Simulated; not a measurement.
# Mn4V2Ga2, r2SCAN: a self-consistent calculation at fixed positions

Program: an electronic-structure code (development build), plane waves with its own PAW datasets. The cell is strained, with displaced atoms. It was generated, and needn't be a real material.

## Input

Lengths are in Å, energies in eV and positions fractional. Keys for the starting density, mixing and convergence are left out.

```yaml
crystal:
  lattice:
    - [-6.247191, 3.168236, 3.16085]
    - [3.097631, -0.031002, 3.139922]
    - [3.071675, 3.06944, -0.005046]
  atoms:
    - { symbol: Mn, position: [0.120749, 0.372818, 0.390737] }
    - { symbol: Mn, position: [0.626503, 0.866928, 0.873061] }
    - { symbol: Mn, position: [0.369864, 0.127905, 0.105989] }
    - { symbol: Mn, position: [0.873715, 0.628136, 0.626473] }
    - { symbol: V, position: [0.251863, 0.720728, 0.778383] }
    - { symbol: V, position: [0.759205, 0.247136, 0.254448] }
    - { symbol: Ga, position: [0.002885, 0.001538, 0.014693] }
    - { symbol: Ga, position: [0.503378, 0.496825, 0.505051] }
kpoints:
  mp_grid: { grid: [3, 5, 5], shift: [0.5, 0.0, 0.0] }
magnetization:
  spin_polarized: false
scf:
  occupations: { method: fermi_dirac, width: 0.1163 }
  lower_state_search: "off"
hamiltonian:
  pseudopotentials: { kind: paw }
  xc: r2scan
basis:
  ecutwfc: 500
```

## Result

- Free energy: -29027.1837 eV per cell, -3628.3980 eV per atom (its zero depends on the PAW datasets)
- Energy extrapolated to zero smearing: -29026.9187 eV per cell
- Valence electrons: 112
- k-points at the start of the run: 38
- Spin: not polarised

Electrons near each atom are the smooth valence density's integral over a sphere (radii in Å: Mn 1.40, V 1.40, Ga 1.40). The spheres may overlap, only waves up to 11 Å⁻¹ are summed, and the values aren't ionic charges.

| Atom | Electrons |
|---|---|
| Mn 1 | 14.40 |
| Mn 2 | 14.36 |
| Mn 3 | 14.38 |
| Mn 4 | 14.39 |
| V 5 | 12.05 |
| V 6 | 12.05 |
| Ga 7 | 12.16 |
| Ga 8 | 12.12 |

Long-wave Fourier components of the smooth valence density, as the integral over the cell of the density times exp(-iG·r), in electrons:

| h k l | d, Å | Re | Im |
|---|---|---|---|
| 1 0 0 | 7.262 | 1.15 | 0.15 |
| 0 1 0 | 3.787 | -1.91 | -0.15 |
| 0 0 1 | 3.725 | 1.52 | 1.33 |
| 1 -1 -1 | 3.722 | 0.34 | -1.41 |
| 2 0 0 | 3.631 | 0.73 | 0.53 |
| 1 -1 0 | 3.619 | 2.88 | 2.06 |
| 1 0 -1 | 3.578 | -0.66 | -0.48 |
| 0 1 1 | 3.570 | 2.29 | -1.09 |
| 1 1 0 | 3.146 | -7.16 | -0.04 |
| 2 -1 -1 | 3.104 | -6.91 | -1.53 |
| 1 0 1 | 3.101 | -7.09 | -4.75 |
| 2 -1 0 | 2.876 | -0.50 | 0.66 |
| 2 0 -1 | 2.862 | -2.77 | 2.34 |
| 1 1 1 | 2.855 | -0.80 | -2.73 |

This state isn't known to be the ground state. Spin polarisation was switched off, and a magnetic state may lie much lower.
